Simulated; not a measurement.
# Y6P2, a composed functional: a self-consistent calculation at fixed positions

Program: an electronic-structure code (development build), plane waves with its own PAW datasets. The cell is a known structure type with other elements put in, then strained and with its atoms displaced. It was generated, and needn't be a real material.

## Input

Lengths are in Å, energies in eV and positions fractional. Keys for the starting density, mixing and convergence are left out.

```yaml
crystal:
  lattice:
    - [2.586926, 4.491358, -0.013783]
    - [-2.610135, 4.504758, -0.008289]
    - [-0.009752, -0.022617, 9.259524]
  atoms:
    - { symbol: "Y", position: [0.976573, 0.014047, 0.260907] }
    - { symbol: "Y", position: [0.013203, 0.963085, 0.726751] }
    - { symbol: "Y", position: [0.355982, 0.316502, 0.575943] }
    - { symbol: "Y", position: [0.639724, 0.702605, 0.070978] }
    - { symbol: "Y", position: [0.340525, 0.323305, 0.899683] }
    - { symbol: "Y", position: [0.663994, 0.660484, 0.400093] }
    - { symbol: P, position: [0.336485, 0.310061, 0.259178] }
    - { symbol: P, position: [0.671576, 0.655394, 0.733778] }
kpoints:
  mp_grid: { grid: [4, 4, 2], shift: [0.0, 0.5, 0.0] }
magnetization:
  spin_polarized: false
scf:
  occupations: { method: fermi_dirac, width: 0.046 }
  lower_state_search: "off"
hamiltonian:
  pseudopotentials: { kind: paw }
  xc:
    exchange: { pbe: { weight: 1.0, kappa: 1.019, mu: 0.1281 } }
    correlation: lyp
basis:
  ecutwfc: 420
```

## Result

- Free energy: -24225.9624 eV per cell, -3028.2453 eV per atom (its zero depends on the PAW datasets)
- Energy extrapolated to zero smearing: -24225.9301 eV per cell
- Valence electrons: 76
- k-points at the start of the run: 16
- Spin: not polarised

Electrons near each atom are the smooth valence density's integral over a sphere (radii in Å: Y 1.40, P 1.39). The spheres may overlap, only waves up to 11 Å⁻¹ are summed, and the values aren't ionic charges.

| Atom | Electrons |
|---|---|
| Y 1 | 8.94 |
| Y 2 | 8.94 |
| Y 3 | 9.01 |
| Y 4 | 8.95 |
| Y 5 | 8.97 |
| Y 6 | 9.00 |
| P 7 | 4.36 |
| P 8 | 4.34 |

Long-wave Fourier components of the smooth valence density, as its integral over the cell times exp(-iG·r), in electrons:

| h k l | d, Å | Re | Im |
|---|---|---|---|
| 0 0 1 | 9.259 | -2.76 | 0.20 |
| 0 0 2 | 4.630 | -7.53 | 0.93 |
| 0 1 0 | 4.510 | -0.72 | 0.69 |
| 1 1 0 | 4.498 | -3.38 | 1.41 |
| 1 0 0 | 4.490 | -5.61 | 0.55 |
| 0 1 -1 | 4.056 | -5.66 | 2.45 |
| 0 1 1 | 4.054 | 5.62 | 0.76 |
| 1 1 -1 | 4.054 | 6.19 | -1.13 |
| 1 0 -1 | 4.047 | -9.99 | 0.06 |
| 1 1 1 | 4.038 | -10.4 | -0.75 |
| 1 0 1 | 4.033 | 6.86 | -0.01 |
| 1 1 -2 | 3.234 | -14.1 | 0.28 |
| 0 1 -2 | 3.232 | -14.2 | 2.60 |
| 1 0 -2 | 3.230 | -15.0 | 0.60 |

This state isn't known to be the ground state.
